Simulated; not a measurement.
# SBeO4, PBE: a self-consistent calculation at fixed positions

Program: an electronic-structure code (development build), plane waves with its own PAW datasets. The cell is strained, with displaced atoms. It was generated, and needn't be a real material.

## Input

Lengths are in Å, energies in eV and positions fractional. Keys for the starting density, mixing and convergence are left out.

```yaml
crystal:
  lattice:
    - [0.02716, 4.639537, -0.029612]
    - [4.670675, 0.02716, -0.003043]
    - [2.351256, 2.356101, -3.588483]
  atoms:
    - { symbol: S, position: [0.983874, 0.03036, 0.007238] }
    - { symbol: Be, position: [0.729312, 0.268818, 0.531534] }
    - { symbol: O, position: [0.399251, 0.010763, 0.696956] }
    - { symbol: O, position: [0.936904, 0.095872, 0.295446] }
    - { symbol: O, position: [0.911785, 0.286922, 0.708213] }
    - { symbol: O, position: [0.785293, 0.648759, 0.218042] }
kpoints:
  mp_grid: { grid: [5, 5, 5], shift: [0.5, 0.0, 0.5] }
magnetization:
  spin_polarized: false
scf:
  occupations: { method: gaussian, width: 0.0237 }
  lower_state_search: "off"
hamiltonian:
  pseudopotentials: { kind: paw }
  xc: pbe
basis:
  ecutwfc: 420
```

## Result

- Free energy: -3263.2084 eV per cell, -543.8681 eV per atom (its zero depends on the PAW datasets)
- Energy extrapolated to zero smearing: -3263.2084 eV per cell
- Valence electrons: 32
- k-points at the start of the run: 63
- Spin: not polarised

Electrons near each atom are the smooth valence density's integral over a sphere (radii in Å: S 1.32, Be 1.31, O 0.95). The spheres may overlap, only waves up to 11 Å⁻¹ are summed, and the values aren't ionic charges.

| Atom | Electrons |
|---|---|
| S 1 | 8.14 |
| Be 2 | 5.30 |
| O 3 | 5.67 |
| O 4 | 5.91 |
| O 5 | 5.89 |
| O 6 | 5.89 |

Long-wave Fourier components of the smooth valence density, as the integral over the cell of the density times exp(-iG·r), in electrons:

| h k l | d, Å | Re | Im |
|---|---|---|---|
| 1 0 1 | 3.913 | 9.23 | -5.14 |
| 0 1 1 | 3.911 | 6.52 | 5.73 |
| 0 1 0 | 3.907 | 8.04 | -5.38 |
| 1 0 0 | 3.868 | 8.93 | 7.58 |
| 0 0 1 | 3.572 | -1.08 | -0.11 |
| 1 1 1 | 3.311 | 4.66 | -0.89 |
| 1 -1 0 | 3.272 | 0.54 | 1.18 |
| 1 1 2 | 2.440 | -0.04 | 11.1 |
| 1 -1 1 | 2.423 | 3.08 | -10.7 |
| 1 1 0 | 2.416 | -0.12 | -8.01 |
| 1 -1 -1 | 2.403 | 3.03 | 8.97 |
| 0 2 1 | 2.335 | -7.21 | -0.58 |
| 2 0 1 | 2.320 | -3.02 | 1.16 |
| 1 0 2 | 2.130 | -2.39 | -2.43 |

This state isn't known to be the ground state.
